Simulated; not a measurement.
# Pb2F2Br2, r2SCAN: a self-consistent calculation at fixed positions

Program: an electronic-structure code (development build), plane waves with its own PAW datasets. The cell matches entry 1010469 of the Crystallography Open Database, at 0.998 times its volume per atom.

## Input

Lengths are in Å, energies in eV and positions fractional. Keys for the starting density, mixing and convergence are left out.

```yaml
crystal:
  lattice:
    - [4.177334, 0.0, 0.0]
    - [0.0, 4.177334, 0.0]
    - [0.0, 0.0, 7.585159]
  atoms:
    - { symbol: Pb, position: [0.0, 0.5, 0.195] }
    - { symbol: Pb, position: [0.5, 0.0, 0.805] }
    - { symbol: F, position: [0.0, 0.0, 0.0] }
    - { symbol: F, position: [0.5, 0.5, 0.0] }
    - { symbol: Br, position: [0.0, 0.5, 0.65] }
    - { symbol: Br, position: [0.5, 0.0, 0.35] }
kpoints:
  mp_grid: { grid: [4, 4, 3], shift: [0.0, 0.0, 0.0] }
magnetization:
  spin_polarized: false
scf:
  occupations: { method: fermi_dirac }
  lower_state_search: "off"
hamiltonian:
  pseudopotentials: { kind: paw }
  xc: r2scan
basis:
  ecutwfc: 500
```

## Result

- Free energy: -31052.2863 eV per cell, -5175.3811 eV per atom (its zero depends on the PAW datasets)
- Energy extrapolated to zero smearing: -31052.2863 eV per cell
- Valence electrons: 56
- k-points at the start of the run: 12
- Spin: not polarised

Electrons near each atom are the smooth valence density's integral over a sphere (radii in Å: Pb 1.40, F 0.96, Br 1.40). The spheres may overlap, only waves up to 11 Å⁻¹ are summed, and the values aren't ionic charges.

| Atom | Electrons |
|---|---|
| Pb 1 | 11.72 |
| Pb 2 | 11.72 |
| F 3 | 6.70 |
| F 4 | 6.70 |
| Br 5 | 6.11 |
| Br 6 | 6.11 |

Long-wave Fourier components of the smooth valence density, as its integral over the cell times exp(-iG·r), in electrons:

| h k l | d, Å | Re | Im |
|---|---|---|---|
| 0 0 1 | 7.585 | 14.7 | 0.00 |
| 0 0 2 | 3.793 | -4.36 | 0.00 |
| 0 1 1 | 3.659 | 0.00 | 10.2 |
| 0 1 -1 | 3.659 | 0.00 | -10.2 |
| 1 0 1 | 3.659 | 0.00 | -10.2 |
| 1 0 -1 | 3.659 | 0.00 | 10.2 |
| 1 1 0 | 2.954 | -9.30 | 0.00 |
| 1 -1 0 | 2.954 | -9.30 | 0.00 |
| 0 1 2 | 2.808 | 0.00 | 13.6 |
| 0 1 -2 | 2.808 | 0.00 | -13.6 |
| 1 0 2 | 2.808 | 0.00 | -13.6 |
| 1 0 -2 | 2.808 | 0.00 | 13.6 |
| 1 1 1 | 2.752 | 8.75 | 0.00 |
| 1 1 -1 | 2.752 | 8.75 | 0.00 |

This state isn't known to be the ground state.
